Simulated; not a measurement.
# Hg2Al4S8, r2SCAN: a self-consistent calculation at fixed positions

Program: an electronic-structure code (development build), plane waves with its own PAW datasets. The cell is a known structure type with other elements put in, at an estimated volume. It was generated, and needn't be a real material.

## Input

Lengths are in Å, energies in eV and positions fractional. Keys for the starting density, mixing and convergence are left out.

```yaml
crystal:
  lattice:
    - [0.0, 5.160008, 5.160008]
    - [5.160008, 0.0, 5.160008]
    - [5.160008, 5.160008, 0.0]
  atoms:
    - { symbol: Hg, position: [0.0, 0.0, 0.0] }
    - { symbol: Hg, position: [0.25, 0.25, 0.25] }
    - { symbol: Al, position: [0.625, 0.625, 0.625] }
    - { symbol: Al, position: [0.125, 0.625, 0.625] }
    - { symbol: Al, position: [0.625, 0.625, 0.125] }
    - { symbol: Al, position: [0.625, 0.125, 0.625] }
    - { symbol: S, position: [0.388, 0.388, 0.388] }
    - { symbol: S, position: [0.414, 0.862, 0.862] }
    - { symbol: S, position: [0.388, 0.388, 0.836] }
    - { symbol: S, position: [0.862, 0.414, 0.862] }
    - { symbol: S, position: [0.836, 0.388, 0.388] }
    - { symbol: S, position: [0.862, 0.862, 0.862] }
    - { symbol: S, position: [0.388, 0.836, 0.388] }
    - { symbol: S, position: [0.862, 0.862, 0.414] }
kpoints:
  mp_grid: { grid: [3, 3, 3], shift: [0.0, 0.0, 0.0] }
magnetization:
  spin_polarized: false
scf:
  occupations: { method: fermi_dirac, width: 0.0435 }
  lower_state_search: "off"
hamiltonian:
  pseudopotentials: { kind: paw }
  xc: r2scan
basis:
  ecutwfc: 500
```

## Result

- Free energy: -37077.2536 eV per cell, -2648.3753 eV per atom (its zero depends on the PAW datasets)
- Energy extrapolated to zero smearing: -37077.2536 eV per cell
- Valence electrons: 100
- k-points at the start of the run: 4
- Spin: not polarised

Electrons near each atom are the smooth valence density's integral over a sphere (radii in Å: Hg 1.40, Al 1.40, S 1.32). The spheres may overlap, only waves up to 11 Å⁻¹ are summed, and the values aren't ionic charges.

| Atom | Electrons |
|---|---|
| Hg 1 | 18.71 |
| Hg 2 | 18.71 |
| Al 3 | 2.16 |
| Al 4 | 2.16 |
| Al 5 | 2.16 |
| Al 6 | 2.16 |
| S 7 | 5.49 |
| S 8 | 5.49 |
| S 9 | 5.49 |
| S 10 | 5.49 |
| S 11 | 5.49 |
| S 12 | 5.49 |
| S 13 | 5.49 |
| S 14 | 5.49 |

Long-wave Fourier components of the smooth valence density, as the integral over the cell of the density times exp(-iG·r), in electrons:

| h k l | d, Å | Re | Im |
|---|---|---|---|
| 0 0 1 | 5.958 | 11.4 | -11.4 |
| 0 1 0 | 5.958 | 11.4 | -11.4 |
| 1 0 0 | 5.958 | 11.4 | -11.4 |
| 1 1 1 | 5.958 | 11.4 | 11.4 |
| 0 1 -1 | 3.649 | 29.3 | 0.00 |
| 1 0 -1 | 3.649 | 29.3 | 0.00 |
| 1 1 2 | 3.649 | 29.3 | 0.00 |
| 1 -1 0 | 3.649 | 29.3 | 0.00 |
| 1 2 1 | 3.649 | 29.3 | 0.00 |
| 2 1 1 | 3.649 | 29.3 | 0.00 |
| 0 1 2 | 3.112 | 12.9 | 12.9 |
| 0 2 1 | 3.112 | 12.9 | 12.9 |
| 1 0 2 | 3.112 | 12.9 | 12.9 |
| 1 1 -1 | 3.112 | 12.9 | -12.9 |

This state isn't known to be the ground state.
